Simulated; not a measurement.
# GdPd2Al3Y2Si2O7, r2SCAN +U: a self-consistent calculation at fixed positions

Program: an electronic-structure code (development build), plane waves with its own PAW datasets. The cell is a stack of two films. It was generated, and needn't be a real material.

## Input

Lengths are in Å, energies in eV and positions fractional. Keys for the starting density, mixing and convergence are left out.

```yaml
crystal:
  lattice:
    - [4.640151, -0.014098, -0.038509]
    - [-0.345896, -5.56256, -0.121559]
    - [-0.094642, 0.24817, 11.267208]
  atoms:
    - { symbol: Gd, position: [0.408439, 0.686332, 0.330121], spin: 7.0 }
    - { symbol: Pd, position: [0.381492, 0.669659, 0.066844], spin: 1.0 }
    - { symbol: Pd, position: [0.391164, 0.176103, 0.200653], spin: 1.0 }
    - { symbol: Al, position: [0.889068, 0.938043, 0.130229], spin: 0.0 }
    - { symbol: Al, position: [0.897954, 0.443315, 0.128753], spin: 0.0 }
    - { symbol: Al, position: [0.912206, 0.168212, 0.322558], spin: 0.0 }
    - { symbol: "Y", position: [0.358811, 0.09299, 0.55068], spin: 0.0 }
    - { symbol: "Y", position: [0.503771, 0.857577, 0.868791], spin: 0.0 }
    - { symbol: Si, position: [0.056302, 0.347443, 0.821526], spin: 0.0 }
    - { symbol: Si, position: [0.804758, 0.645882, 0.58624], spin: 0.0 }
    - { symbol: O, position: [0.944257, 0.494595, 0.713416], spin: 0.0 }
    - { symbol: O, position: [0.798402, 0.217414, 0.912099], spin: 0.0 }
    - { symbol: O, position: [0.073621, 0.764196, 0.509677], spin: 0.0 }
    - { symbol: O, position: [0.224038, 0.129346, 0.748357], spin: 0.0 }
    - { symbol: O, position: [0.588764, 0.456126, 0.510108], spin: 0.0 }
    - { symbol: O, position: [0.653142, 0.852548, 0.669719], spin: 0.0 }
    - { symbol: O, position: [0.279016, 0.520383, 0.913857], spin: 0.0 }
kpoints:
  mp_grid: { grid: [4, 3, 2], shift: [0.0, 0.0, 0.0] }
magnetization:
  spin_polarized: true
scf:
  occupations: { method: cold, width: 0.0257 }
hamiltonian:
  pseudopotentials: { kind: paw }
  xc: r2scan
  hubbard:
    projectors: all-electron-ortho-atomic
    sites: [{ species: Gd, l: f, u_eff: 4.0 }]
basis:
  ecutwfc: 500
```

## Result

- Free energy: -37932.1247 eV per cell, -2231.3015 eV per atom (its zero depends on the PAW datasets)
- Energy extrapolated to zero smearing: -37932.1249 eV per cell
- Valence electrons: 135
- k-points at the start of the run: 14
- Spin: collinear
- Total spin moment of the cell: about 8.1 μB

Electrons near each atom are the smooth valence density's integral over a sphere (radii in Å: Gd 1.40, Pd 1.40, Al 1.40, Y 1.40, Si 1.40, O 0.95). The spheres may overlap, only waves up to 11 Å⁻¹ are summed, and the values aren't ionic charges. The spin moments are the program's own, from other spheres that don't overlap.

| Atom | Electrons | Spin moment, μB |
|---|---|---|
| Gd 1 | 15.56 | 7.13 |
| Pd 2 | 17.63 | 0.00 |
| Pd 3 | 17.27 | 0.02 |
| Al 4 | 2.03 | 0.01 |
| Al 5 | 1.90 | 0.01 |
| Al 6 | 2.03 | -0.01 |
| Y 7 | 8.78 | 0.04 |
| Y 8 | 8.83 | 0.00 |
| Si 9 | 6.53 | 0.00 |
| Si 10 | 6.37 | 0.00 |
| O 11 | 5.92 | 0.00 |
| O 12 | 5.71 | 0.01 |
| O 13 | 5.83 | 0.01 |
| O 14 | 5.81 | 0.00 |
| O 15 | 5.84 | -0.01 |
| O 16 | 5.83 | 0.01 |
| O 17 | 5.91 | 0.01 |

Eigenvalues of the Hubbard occupation matrices (spin up; spin down):

- Gd 1 4f: 1.00 1.00 1.00 1.00 1.00 1.00 1.00; 0.00 0.00 0.00 0.00 0.00 0.00 0.01

Long-wave Fourier components of the smooth valence density, as its integral over the cell times exp(-iG·r), in electrons:

| h k l | d, Å | Re | Im |
|---|---|---|---|
| 0 0 1 | 11.258 | 5.27 | -5.50 |
| 0 0 2 | 5.629 | -3.52 | -6.39 |
| 0 1 0 | 5.559 | -3.79 | 13.0 |
| 0 1 -1 | 5.075 | -6.85 | -4.89 |
| 0 1 1 | 4.899 | -1.10 | 1.40 |
| 1 0 0 | 4.631 | -36.4 | -27.5 |
| 1 0 -1 | 4.313 | 9.56 | -27.8 |
| 1 0 1 | 4.254 | -22.8 | 13.8 |
| 0 1 -2 | 4.046 | -5.79 | 19.3 |
| 0 1 2 | 3.871 | -14.1 | 9.46 |
| 0 0 3 | 3.753 | -7.47 | 8.03 |
| 1 -1 0 | 3.668 | -8.04 | 11.1 |
| 1 0 -2 | 3.611 | 2.79 | 0.84 |
| 1 0 2 | 3.543 | -2.38 | 4.08 |

This state isn't known to be the ground state.
